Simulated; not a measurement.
# SmB3, BLYP: a self-consistent calculation at fixed positions

Program: an electronic-structure code (development build), plane waves with its own PAW datasets. The cell is a known structure type with other elements put in, at an estimated volume. It was generated, and needn't be a real material.

## Input

Lengths are in Å, energies in eV and positions fractional. Keys for the starting density, mixing and convergence are left out.

```yaml
crystal:
  lattice:
    - [3.645874, 0.0, 0.0]
    - [0.0, 3.645874, 0.0]
    - [0.0, 0.0, 3.645874]
  atoms:
    - { symbol: Sm, position: [0.0, 0.0, 0.0] }
    - { symbol: B, position: [0.0, 0.5, 0.5] }
    - { symbol: B, position: [0.5, 0.0, 0.5] }
    - { symbol: B, position: [0.5, 0.5, 0.0] }
kpoints:
  mp_grid: { grid: [5, 5, 5], shift: [0.0, 0.0, 0.0] }
magnetization:
  spin_polarized: false
scf:
  occupations: { method: fermi_dirac }
  lower_state_search: "off"
hamiltonian:
  pseudopotentials: { kind: paw }
  xc: blyp
basis:
  ecutwfc: 420
```

## Result

- Free energy: -8725.8973 eV per cell, -2181.4743 eV per atom (its zero depends on the PAW datasets)
- Energy extrapolated to zero smearing: -8725.7331 eV per cell
- Valence electrons: 25
- k-points at the start of the run: 10
- Spin: not polarised

Electrons near each atom are the smooth valence density's integral over a sphere (radii in Å: Sm 1.40, B 1.15). The spheres may overlap, only waves up to 11 Å⁻¹ are summed, and the values aren't ionic charges.

| Atom | Electrons |
|---|---|
| Sm 1 | 14.13 |
| B 2 | 2.45 |
| B 3 | 2.45 |
| B 4 | 2.45 |

Long-wave Fourier components of the smooth valence density, as its integral over the cell times exp(-iG·r), in electrons:

| h k l | d, Å | Re | Im |
|---|---|---|---|
| 0 0 1 | 3.646 | 8.62 | 0.00 |
| 0 1 0 | 3.646 | 8.62 | 0.00 |
| 1 0 0 | 3.646 | 8.62 | 0.00 |
| 0 1 1 | 2.578 | 6.22 | 0.00 |
| 0 1 -1 | 2.578 | 6.22 | 0.00 |
| 1 0 1 | 2.578 | 6.22 | 0.00 |
| 1 0 -1 | 2.578 | 6.22 | 0.00 |
| 1 1 0 | 2.578 | 6.22 | 0.00 |
| 1 -1 0 | 2.578 | 6.22 | 0.00 |
| 1 1 1 | 2.105 | 6.97 | 0.00 |
| 1 1 -1 | 2.105 | 6.97 | 0.00 |
| 1 -1 1 | 2.105 | 6.97 | 0.00 |
| 1 -1 -1 | 2.105 | 6.97 | 0.00 |
| 0 0 2 | 1.823 | 4.92 | 0.00 |

This state isn't known to be the ground state.
